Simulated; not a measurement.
# Ag4Ho2, PBE: a self-consistent calculation at fixed positions

Program: an electronic-structure code (development build), plane waves with its own PAW datasets. The cell is a known structure type with other elements put in, then strained and with its atoms displaced. It was generated, and needn't be a real material.

## Input

Lengths are in Å, energies in eV and positions fractional. Keys for the starting density, mixing and convergence are left out.

```yaml
crystal:
  lattice:
    - [-2.350986, 3.762155, 3.988544]
    - [4.704945, 0.000922, 0.000884]
    - [2.35246, 3.761297, -3.986865]
  atoms:
    - { symbol: Ag, position: [0.214365, 0.156212, 0.898348] }
    - { symbol: Ag, position: [0.613706, 0.163286, 0.283118] }
    - { symbol: Ag, position: [0.785661, 0.83664, 0.116667] }
    - { symbol: Ag, position: [0.389547, 0.824956, 0.722387] }
    - { symbol: Ho, position: [0.802154, 0.559722, 0.699319], spin: 4.0 }
    - { symbol: Ho, position: [0.202561, 0.452331, 0.291359], spin: -4.0 }
kpoints:
  mp_grid: { grid: [4, 5, 4], shift: [0.0, 0.5, 0.0] }
magnetization:
  spin_polarized: true
scf:
  occupations: { method: fermi_dirac }
hamiltonian:
  pseudopotentials: { kind: paw }
  xc: pbe
basis:
  ecutwfc: 420
```

## Result

- Free energy: -53002.7527 eV per cell, -8833.7921 eV per atom (its zero depends on the PAW datasets)
- Energy extrapolated to zero smearing: -53002.5957 eV per cell
- Valence electrons: 118
- k-points at the start of the run: 42
- Spin: collinear
- Total spin moment of the cell: about 0.0 μB

Electrons near each atom are the smooth valence density's integral over a sphere (radii in Å: Ag 1.40, Ho 1.40). The spheres may overlap, only waves up to 11 Å⁻¹ are summed, and the values aren't ionic charges. The spin moments are the program's own, from other spheres that don't overlap.

| Atom | Electrons | Spin moment, μB |
|---|---|---|
| Ag 1 | 18.13 | 0.00 |
| Ag 2 | 18.13 | 0.00 |
| Ag 3 | 18.14 | 0.00 |
| Ag 4 | 18.11 | 0.00 |
| Ho 5 | 18.77 | 3.44 |
| Ho 6 | 18.77 | -3.44 |

Long-wave Fourier components of the smooth valence density, as its integral over the cell times exp(-iG·r), in electrons:

| h k l | d, Å | Re | Im |
|---|---|---|---|
| 1 0 0 | 5.474 | -7.00 | 0.09 |
| 0 0 1 | 5.472 | 9.26 | -1.41 |
| 0 1 0 | 4.053 | 0.65 | 2.05 |
| 1 -1 -1 | 4.052 | 0.39 | 0.10 |
| 0 1 1 | 3.990 | -1.55 | -1.25 |
| 1 -1 0 | 3.988 | 0.96 | 0.70 |
| 1 0 -1 | 3.988 | -1.82 | -1.89 |
| 1 0 1 | 3.762 | 14.7 | -2.16 |
| 1 1 0 | 2.821 | -27.8 | 0.57 |
| 0 1 -1 | 2.820 | 30.6 | -0.22 |
| 2 -1 -1 | 2.820 | -27.7 | -0.28 |
| 1 -1 -2 | 2.820 | 27.9 | -0.96 |
| 1 1 1 | 2.758 | 43.5 | -0.30 |
| 0 1 2 | 2.757 | 43.8 | -1.08 |

This state isn't known to be the ground state. An open f shell has many self-consistent states, and a run often ends in a higher one.
